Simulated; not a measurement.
# Sn2S4N4C4Bi4Zn4, BLYP: a self-consistent calculation at fixed positions

Program: an electronic-structure code (development build), plane waves with its own PAW datasets. The cell is a stack of two films. It was generated, and needn't be a real material.

## Input

Lengths are in Å, energies in eV and positions fractional. Keys for the starting density, mixing and convergence are left out.

```yaml
crystal:
  lattice:
    - [4.687667, 0.006782, 0.018601]
    - [-1.790566, -9.261044, 0.109592]
    - [0.050809, -0.16306, 12.701817]
  atoms:
    - { symbol: Sn, position: [0.477374, 0.401467, 0.088385] }
    - { symbol: Sn, position: [0.04191, 0.838603, 0.394698] }
    - { symbol: S, position: [0.987708, 0.175338, 0.410831] }
    - { symbol: S, position: [0.543425, 0.050874, 0.073357] }
    - { symbol: S, position: [0.883582, 0.771228, 0.134656] }
    - { symbol: S, position: [0.623698, 0.469456, 0.354492] }
    - { symbol: "N", position: [0.127632, 0.278904, 0.192503] }
    - { symbol: "N", position: [0.408084, 0.944772, 0.287616] }
    - { symbol: "N", position: [0.234643, 0.553438, 0.107003] }
    - { symbol: "N", position: [0.332817, 0.688433, 0.382267] }
    - { symbol: C, position: [0.045443, 0.234449, 0.29551] }
    - { symbol: C, position: [0.482402, 0.007739, 0.195956] }
    - { symbol: C, position: [0.092199, 0.64128, 0.109111] }
    - { symbol: C, position: [0.437956, 0.589187, 0.357149] }
    - { symbol: Bi, position: [0.433071, 0.934505, 0.669249] }
    - { symbol: Bi, position: [0.806827, 0.705631, 0.915843] }
    - { symbol: Bi, position: [0.715423, 0.482636, 0.622814] }
    - { symbol: Bi, position: [0.110164, 0.26137, 0.860166] }
    - { symbol: Zn, position: [0.301161, 0.648121, 0.568633] }
    - { symbol: Zn, position: [0.671359, 0.423162, 0.816801] }
    - { symbol: Zn, position: [0.570271, 0.181708, 0.551971] }
    - { symbol: Zn, position: [0.944945, 0.965964, 0.76778] }
kpoints:
  mp_grid: { grid: [4, 2, 2], shift: [0.0, 0.0, 0.0] }
magnetization:
  spin_polarized: false
scf:
  occupations: { method: gaussian, width: 0.2044 }
  lower_state_search: "off"
hamiltonian:
  pseudopotentials: { kind: paw }
  xc: blyp
basis:
  ecutwfc: 420
```

## Result

- Free energy: -81263.9642 eV per cell, -3693.8166 eV per atom (its zero depends on the PAW datasets)
- Energy extrapolated to zero smearing: -81263.9062 eV per cell
- Valence electrons: 196
- k-points at the start of the run: 12
- Spin: not polarised

Electrons near each atom are the smooth valence density's integral over a sphere (radii in Å: Sn 1.40, S 1.32, N 1.02, C 1.06, Bi 1.40, Zn 1.40). The spheres may overlap, only waves up to 11 Å⁻¹ are summed, and the values aren't ionic charges.

| Atom | Electrons |
|---|---|
| Sn 1 | 12.24 |
| Sn 2 | 12.09 |
| S 3 | 5.78 |
| S 4 | 5.63 |
| S 5 | 5.41 |
| S 6 | 5.78 |
| N 7 | 4.89 |
| N 8 | 5.07 |
| N 9 | 5.47 |
| N 10 | 5.40 |
| C 11 | 4.27 |
| C 12 | 4.40 |
| C 13 | 4.76 |
| C 14 | 4.94 |
| Bi 15 | 12.93 |
| Bi 16 | 12.71 |
| Bi 17 | 12.89 |
| Bi 18 | 12.78 |
| Zn 19 | 11.04 |
| Zn 20 | 11.24 |
| Zn 21 | 10.99 |
| Zn 22 | 11.13 |

Long-wave Fourier components of the smooth valence density, as its integral over the cell times exp(-iG·r), in electrons:

| h k l | d, Å | Re | Im |
|---|---|---|---|
| 0 0 1 | 12.698 | -8.29 | 13.6 |
| 0 1 0 | 9.256 | -11.6 | 4.51 |
| 0 1 1 | 7.572 | -6.03 | -8.28 |
| 0 1 -1 | 7.391 | -16.6 | -10.8 |
| 0 0 2 | 6.349 | -4.99 | -4.30 |
| 0 1 2 | 5.299 | -19.7 | 12.3 |
| 0 1 -2 | 5.175 | -13.7 | 0.27 |
| 0 2 0 | 4.628 | 3.53 | 10.1 |
| 1 0 0 | 4.601 | -10.5 | 2.20 |
| 1 -1 0 | 4.476 | 8.28 | -19.4 |
| 0 2 1 | 4.384 | -10.5 | 23.4 |
| 1 0 1 | 4.343 | -11.2 | 7.68 |
| 0 2 -1 | 4.313 | 2.36 | -1.48 |
| 1 0 -1 | 4.308 | 33.6 | 7.16 |

This state isn't known to be the ground state.
